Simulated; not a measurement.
# Rb2Sn2Sb2, RPBE: a self-consistent calculation at fixed positions

Program: an electronic-structure code (development build), plane waves with its own PAW datasets. The cell is a known structure type with other elements put in, at an estimated volume, with no exact symmetry. It was generated, and needn't be a real material.

## Input

Lengths are in Å, energies in eV and positions fractional. Keys for the starting density, mixing and convergence are left out.

```yaml
crystal:
  lattice:
    - [2.21082809, 3.79157409, -0.04400837]
    - [-2.24485322, 3.8112179, -0.00470496]
    - [-0.11873123, -0.08496167, 13.35915561]
  atoms:
    - { symbol: Rb, position: [0.19057, 0.420257, 0.682678] }
    - { symbol: Rb, position: [0.645841, 0.66354, 0.225806] }
    - { symbol: Sn, position: [0.981332, 0.054571, 0.998412] }
    - { symbol: Sn, position: [0.044601, 0.017201, 0.519639] }
    - { symbol: Sb, position: [0.359713, 0.316187, 0.37028] }
    - { symbol: Sb, position: [0.719663, 0.557746, 0.911947] }
kpoints:
  mp_grid: { grid: [5, 5, 2], shift: [0.5, 0.5, 0.0] }
magnetization:
  spin_polarized: false
scf:
  occupations: { method: fermi_dirac }
  lower_state_search: "off"
hamiltonian:
  pseudopotentials: { kind: paw }
  xc: rpbe
basis:
  ecutwfc: 420
```

## Result

- Free energy: -31597.7797 eV per cell, -5266.2966 eV per atom (its zero depends on the PAW datasets)
- Energy extrapolated to zero smearing: -31597.7492 eV per cell
- Valence electrons: 76
- k-points at the start of the run: 26
- Spin: not polarised

Electrons near each atom are the smooth valence density's integral over a sphere (radii in Å: Rb 1.40, Sn 1.40, Sb 1.40). The spheres may overlap, only waves up to 11 Å⁻¹ are summed, and the values aren't ionic charges.

| Atom | Electrons |
|---|---|
| Rb 1 | 7.51 |
| Rb 2 | 7.53 |
| Sn 3 | 12.50 |
| Sn 4 | 12.11 |
| Sb 5 | 13.06 |
| Sb 6 | 13.41 |

Long-wave Fourier components of the smooth valence density, as its integral over the cell times exp(-iG·r), in electrons:

| h k l | d, Å | Re | Im |
|---|---|---|---|
| 0 0 1 | 13.357 | 0.32 | -1.82 |
| 0 0 2 | 6.678 | 17.5 | 14.7 |
| 0 0 3 | 4.452 | 11.5 | 11.7 |
| 0 1 0 | 3.859 | -2.86 | -8.17 |
| 1 0 0 | 3.829 | 9.04 | -0.08 |
| 1 1 0 | 3.801 | 5.92 | -8.40 |
| 0 1 1 | 3.716 | -6.32 | 6.88 |
| 1 0 -1 | 3.702 | 4.36 | 10.7 |
| 0 1 -1 | 3.699 | -2.35 | 11.6 |
| 1 1 -1 | 3.668 | -1.18 | -17.5 |
| 1 0 1 | 3.659 | -0.37 | 30.1 |
| 1 1 1 | 3.644 | 8.33 | -13.8 |
| 0 1 2 | 3.354 | 23.3 | -14.5 |
| 1 0 -2 | 3.353 | 22.2 | 12.9 |

This state isn't known to be the ground state.
